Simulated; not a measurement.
# SnS, a composed functional: a self-consistent calculation at fixed positions

Program: an electronic-structure code (development build), plane waves with its own PAW datasets. The cell is a known structure type with other elements put in, at an estimated volume. It was generated, and needn't be a real material.

## Input

Lengths are in Å, energies in eV and positions fractional. Keys for the starting density, mixing and convergence are left out.

```yaml
crystal:
  lattice:
    - [0.0, 2.879789, 2.879789]
    - [2.879789, 0.0, 2.879789]
    - [2.879789, 2.879789, 0.0]
  atoms:
    - { symbol: Sn, position: [0.0, 0.0, 0.0] }
    - { symbol: S, position: [0.5, 0.5, 0.5] }
kpoints:
  mp_grid: { grid: [5, 5, 5], shift: [0.0, 0.0, 0.0] }
magnetization:
  spin_polarized: false
scf:
  occupations: { method: fermi_dirac }
  lower_state_search: "off"
hamiltonian:
  pseudopotentials: { kind: paw }
  xc: { exchange: pbe, correlation: lda }
basis:
  ecutwfc: 420
```

## Result

- Free energy: -7000.8122 eV per cell, -3500.4061 eV per atom (its zero depends on the PAW datasets)
- Energy extrapolated to zero smearing: -7000.8119 eV per cell
- Valence electrons: 20
- k-points at the start of the run: 10
- Spin: not polarised

Electrons near each atom are the smooth valence density's integral over a sphere (radii in Å: Sn 1.40, S 1.32). The spheres may overlap, only waves up to 11 Å⁻¹ are summed, and the values aren't ionic charges.

| Atom | Electrons |
|---|---|
| Sn 1 | 12.06 |
| S 2 | 5.33 |

Long-wave Fourier components of the smooth valence density, as its integral over the cell times exp(-iG·r), in electrons:

| h k l | d, Å | Re | Im |
|---|---|---|---|
| 0 0 1 | 3.325 | 5.66 | 0.00 |
| 0 1 0 | 3.325 | 5.66 | 0.00 |
| 1 0 0 | 3.325 | 5.66 | 0.00 |
| 1 1 1 | 3.325 | 5.66 | 0.00 |
| 0 1 1 | 2.880 | 10.4 | 0.00 |
| 1 0 1 | 2.880 | 10.4 | 0.00 |
| 1 1 0 | 2.880 | 10.4 | 0.00 |
| 0 1 -1 | 2.036 | 6.24 | 0.00 |
| 1 0 -1 | 2.036 | 6.24 | 0.00 |
| 1 1 2 | 2.036 | 6.24 | 0.00 |
| 1 -1 0 | 2.036 | 6.24 | 0.00 |
| 1 2 1 | 2.036 | 6.24 | 0.00 |
| 2 1 1 | 2.036 | 6.24 | 0.00 |
| 0 1 2 | 1.737 | 3.96 | 0.00 |

This state isn't known to be the ground state.
